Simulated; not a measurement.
# SrO4, PBE: a self-consistent calculation at fixed positions

Program: an electronic-structure code (development build), plane waves with its own PAW datasets. The system is an isolated atom, molecule or cluster in a periodic box.

## Input

Lengths are in Å, energies in eV and positions fractional. Keys for the starting density, mixing and convergence are left out.

```yaml
crystal:
  lattice:
    - [11.850444, 0.0, 0.0]
    - [0.0, 11.850444, 0.0]
    - [0.0, 0.0, 11.850444]
  atoms:
    - { symbol: Sr, position: [0.5, 0.5, 0.5] }
    - { symbol: O, position: [0.609477588, 0.609477588, 0.609477588] }
    - { symbol: O, position: [0.609477588, 0.390522412, 0.390522412] }
    - { symbol: O, position: [0.390522412, 0.609477588, 0.390522412] }
    - { symbol: O, position: [0.390522412, 0.390522412, 0.609477588] }
kpoints:
  mp_grid: { grid: [1, 1, 1], shift: [0.0, 0.0, 0.0] }
magnetization:
  spin_polarized: false
scf:
  occupations: { method: fermi_dirac }
  lower_state_search: "off"
hamiltonian:
  pseudopotentials: { kind: paw }
  xc: pbe
basis:
  ecutwfc: 420
```

## Result

- Free energy: -5796.7150 eV per cell, -1159.3430 eV per atom (its zero depends on the PAW datasets)
- Energy extrapolated to zero smearing: -5796.2664 eV per cell
- Valence electrons: 34
- k-points at the start of the run: 1
- Spin: not polarised

Electrons near each atom are the smooth valence density's integral over a sphere (radii in Å: Sr 1.40, O 0.95). The spheres may overlap, only waves up to 11 Å⁻¹ are summed, and the values aren't ionic charges.

| Atom | Electrons |
|---|---|
| Sr 1 | 8.31 |
| O 2 | 5.21 |
| O 3 | 5.21 |
| O 4 | 5.21 |
| O 5 | 5.21 |

Long-wave Fourier components of the smooth valence density, as its integral over the cell times exp(-iG·r), in electrons:

| h k l | d, Å | Re | Im |
|---|---|---|---|
| 0 0 1 | 11.850 | -27.4 | 0.00 |
| 0 1 0 | 11.850 | -27.4 | 0.00 |
| 1 0 0 | 11.850 | -27.4 | 0.00 |
| 0 1 1 | 8.380 | 22.4 | 0.00 |
| 0 1 -1 | 8.380 | 22.4 | 0.00 |
| 1 0 1 | 8.380 | 22.4 | 0.00 |
| 1 0 -1 | 8.380 | 22.4 | 0.00 |
| 1 1 0 | 8.380 | 22.4 | 0.00 |
| 1 -1 0 | 8.380 | 22.4 | 0.00 |
| 1 1 1 | 6.842 | -18.5 | -5.93 |
| 1 1 -1 | 6.842 | -18.5 | 5.93 |
| 1 -1 1 | 6.842 | -18.5 | 5.93 |
| 1 -1 -1 | 6.842 | -18.5 | -5.93 |
| 0 0 2 | 5.925 | 11.9 | 0.00 |

This state isn't known to be the ground state.
